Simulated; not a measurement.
# ThPd2Si2, a composed functional: a self-consistent calculation at fixed positions

Program: an electronic-structure code (development build), plane waves with its own PAW datasets. The cell is a known structure type with other elements put in, at an estimated volume. It was generated, and needn't be a real material.

## Input

Lengths are in Å, energies in eV and positions fractional. Keys for the starting density, mixing and convergence are left out.

```yaml
crystal:
  lattice:
    - [0.0, 4.19578558, 0.0]
    - [4.19578558, 0.0, 0.0]
    - [2.09789329, 2.09789329, -5.02923761]
  atoms:
    - { symbol: Th, position: [0.0, 0.0, 0.0] }
    - { symbol: Pd, position: [0.75, 0.25, 0.5] }
    - { symbol: Pd, position: [0.25, 0.75, 0.5] }
    - { symbol: Si, position: [0.383, 0.383, 0.234] }
    - { symbol: Si, position: [0.617, 0.617, 0.766] }
kpoints:
  mp_grid: { grid: [5, 5, 4], shift: [0.5, 0.5, 0.0] }
magnetization:
  spin_polarized: false
scf:
  occupations: { method: fermi_dirac }
  lower_state_search: "off"
hamiltonian:
  pseudopotentials: { kind: paw }
  xc: { exchange: rpw86, correlation: pbe }
basis:
  ecutwfc: 420
```

## Result

- Free energy: -28665.5807 eV per cell, -5733.1161 eV per atom (its zero depends on the PAW datasets)
- Energy extrapolated to zero smearing: -28665.5491 eV per cell
- Valence electrons: 56
- k-points at the start of the run: 33
- Spin: not polarised

Electrons near each atom are the smooth valence density's integral over a sphere (radii in Å: Th 1.40, Pd 1.40, Si 1.40). The spheres may overlap, only waves up to 11 Å⁻¹ are summed, and the values aren't ionic charges.

| Atom | Electrons |
|---|---|
| Th 1 | 8.50 |
| Pd 2 | 17.55 |
| Pd 3 | 17.55 |
| Si 4 | 3.72 |
| Si 5 | 3.72 |

Long-wave Fourier components of the smooth valence density, as its integral over the cell times exp(-iG·r), in electrons:

| h k l | d, Å | Re | Im |
|---|---|---|---|
| 0 0 1 | 5.029 | -22.3 | 0.00 |
| 0 1 0 | 3.872 | 2.96 | 0.00 |
| 1 0 0 | 3.872 | 2.96 | 0.00 |
| 0 1 1 | 3.872 | 2.96 | 0.00 |
| 1 0 1 | 3.872 | 2.96 | 0.00 |
| 1 1 1 | 2.967 | -17.4 | 0.00 |
| 1 -1 0 | 2.967 | -17.4 | 0.00 |
| 0 1 2 | 2.619 | 3.49 | 0.00 |
| 0 1 -1 | 2.619 | 3.49 | 0.00 |
| 1 0 2 | 2.619 | 3.49 | 0.00 |
| 1 0 -1 | 2.619 | 3.49 | 0.00 |
| 1 1 0 | 2.555 | 22.8 | 0.00 |
| 1 1 2 | 2.555 | 22.8 | 0.00 |
| 1 -1 1 | 2.555 | 22.8 | 0.00 |

This state isn't known to be the ground state.
